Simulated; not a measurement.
# ReB6YSr2, a composed functional: a self-consistent calculation at fixed positions

Program: an electronic-structure code (development build), plane waves with its own PAW datasets. The cell is disordered. It was generated, and needn't be a real material.

## Input

Lengths are in Å, energies in eV and positions fractional. Keys for the starting density, mixing and convergence are left out.

```yaml
crystal:
  lattice:
    - [4.777124, -0.21921, 0.259292]
    - [-0.812268, 5.640556, 1.225266]
    - [0.848717, -0.782572, 5.185534]
  atoms:
    - { symbol: Re, position: [0.315426, 0.503121, 0.24375] }
    - { symbol: B, position: [0.125671, 0.825842, 0.304457] }
    - { symbol: B, position: [0.342784, 0.49664, 0.820792] }
    - { symbol: B, position: [0.760759, 0.719966, 0.257092] }
    - { symbol: B, position: [0.185778, 0.114987, 0.436094] }
    - { symbol: B, position: [0.508504, 0.809633, 0.705849] }
    - { symbol: B, position: [0.190839, 0.193155, 0.774782] }
    - { symbol: "Y", position: [0.562245, 0.077993, 0.047502] }
    - { symbol: Sr, position: [0.980605, 0.75978, 0.784924] }
    - { symbol: Sr, position: [0.717491, 0.339071, 0.506306] }
kpoints:
  mp_grid: { grid: [4, 3, 4], shift: [0.5, 0.5, 0.5] }
magnetization:
  spin_polarized: false
scf:
  occupations: { method: fermi_dirac, width: 0.0316 }
  lower_state_search: "off"
hamiltonian:
  pseudopotentials: { kind: paw }
  xc: { exchange: r2scan, correlation: pbesol }
basis:
  ecutwfc: 500
```

## Result

- Free energy: -22818.3880 eV per cell, -2281.8388 eV per atom (its zero depends on the PAW datasets)
- Energy extrapolated to zero smearing: -22818.3794 eV per cell
- Valence electrons: 64
- k-points at the start of the run: 24
- Spin: not polarised

Electrons near each atom are the smooth valence density's integral over a sphere (radii in Å: Re 1.40, B 1.15, Y 1.40, Sr 1.40). The spheres may overlap, only waves up to 11 Å⁻¹ are summed, and the values aren't ionic charges.

| Atom | Electrons |
|---|---|
| Re 1 | 13.69 |
| B 2 | 2.98 |
| B 3 | 2.94 |
| B 4 | 2.75 |
| B 5 | 2.90 |
| B 6 | 2.62 |
| B 7 | 2.77 |
| Y 8 | 9.10 |
| Sr 9 | 8.53 |
| Sr 10 | 8.46 |

Long-wave Fourier components of the smooth valence density, as its integral over the cell times exp(-iG·r), in electrons:

| h k l | d, Å | Re | Im |
|---|---|---|---|
| 0 1 0 | 5.723 | -6.74 | 0.35 |
| 0 0 1 | 5.167 | 0.32 | -5.73 |
| 1 0 0 | 4.592 | -6.28 | -5.31 |
| 0 1 1 | 4.000 | 2.82 | 11.0 |
| 1 -1 0 | 3.958 | -0.41 | -1.15 |
| 1 0 1 | 3.906 | -11.3 | 5.39 |
| 0 1 -1 | 3.689 | 9.05 | -4.17 |
| 1 -1 1 | 3.382 | 6.64 | 2.97 |
| 1 1 0 | 3.296 | 3.02 | 13.7 |
| 1 0 -1 | 3.097 | 1.95 | -8.89 |
| 1 1 1 | 3.091 | -2.45 | 5.55 |
| 1 -1 -1 | 2.947 | -9.26 | 3.91 |
| 0 2 0 | 2.862 | 1.96 | -0.53 |
| 1 -2 0 | 2.660 | -6.33 | -11.0 |

This state isn't known to be the ground state.
